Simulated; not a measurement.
# Cl8SbI3, PBE: a self-consistent calculation at fixed positions

Program: an electronic-structure code (development build), plane waves with its own PAW datasets. The cell matches entry 7222890 of the Crystallography Open Database, at 1.005 times its volume per atom.

## Input

Lengths are in Å, energies in eV and positions fractional. Keys for the starting density, mixing and convergence are left out.

```yaml
crystal:
  lattice:
    - [7.039664, 0.0, 0.0]
    - [1.03418, 6.986579, 0.0]
    - [0.965547, 0.079523, 7.675007]
  atoms:
    - { symbol: Cl, position: [0.50023, 0.24321, 0.91687] }
    - { symbol: Cl, position: [0.49977, 0.75679, 0.08313] }
    - { symbol: Cl, position: [0.83411, 0.22296, 0.49312] }
    - { symbol: Cl, position: [0.16589, 0.77704, 0.50688] }
    - { symbol: Cl, position: [0.71984, 0.70372, 0.43366] }
    - { symbol: Cl, position: [0.28016, 0.29628, 0.56634] }
    - { symbol: Sb, position: [0.0, 0.5, 0.5] }
    - { symbol: I, position: [0.0, 0.0, 0.0] }
    - { symbol: I, position: [0.65577, 0.2333, 0.16952] }
    - { symbol: I, position: [0.34423, 0.7667, 0.83048] }
    - { symbol: Cl, position: [0.10925, 0.46646, 0.20112] }
    - { symbol: Cl, position: [0.89075, 0.53354, 0.79888] }
kpoints:
  mp_grid: { grid: [3, 3, 3], shift: [0.0, 0.0, 0.0] }
magnetization:
  spin_polarized: false
scf:
  occupations: { method: fermi_dirac }
  lower_state_search: "off"
hamiltonian:
  pseudopotentials: { kind: paw }
  xc: pbe
basis:
  ecutwfc: 420
```

## Result

- Free energy: -37663.8300 eV per cell, -3138.6525 eV per atom (its zero depends on the PAW datasets)
- Energy extrapolated to zero smearing: -37663.8291 eV per cell
- Valence electrons: 122
- k-points at the start of the run: 14
- Spin: not polarised

Electrons near each atom are the smooth valence density's integral over a sphere (radii in Å: Cl 1.28, Sb 1.40, I 1.40). The spheres may overlap, only waves up to 11 Å⁻¹ are summed, and the values aren't ionic charges.

| Atom | Electrons |
|---|---|
| Cl 1 | 6.16 |
| Cl 2 | 6.16 |
| Cl 3 | 6.19 |
| Cl 4 | 6.19 |
| Cl 5 | 6.21 |
| Cl 6 | 6.21 |
| Sb 7 | 13.25 |
| I 8 | 14.98 |
| I 9 | 14.96 |
| I 10 | 14.96 |
| Cl 11 | 6.22 |
| Cl 12 | 6.22 |

Long-wave Fourier components of the smooth valence density, as the integral over the cell of the density times exp(-iG·r), in electrons:

| h k l | d, Å | Re | Im |
|---|---|---|---|
| 0 0 1 | 7.675 | 7.57 | 0.00 |
| 0 1 0 | 6.986 | -7.79 | 0.00 |
| 1 0 0 | 6.912 | 12.6 | 0.00 |
| 1 0 1 | 5.479 | 1.89 | 0.00 |
| 1 1 0 | 5.311 | 13.3 | 0.00 |
| 0 1 1 | 5.193 | 8.63 | 0.00 |
| 0 1 -1 | 5.140 | 42.1 | 0.00 |
| 1 0 -1 | 4.850 | -33.1 | 0.00 |
| 1 -1 0 | 4.594 | -25.6 | 0.00 |
| 1 1 1 | 4.591 | 41.7 | 0.00 |
| 1 1 -1 | 4.173 | 17.0 | 0.00 |
| 1 -1 1 | 4.077 | 10.4 | 0.00 |
| 0 0 2 | 3.837 | 21.8 | 0.00 |
| 1 -1 -1 | 3.819 | 7.30 | 0.00 |

This state isn't known to be the ground state.
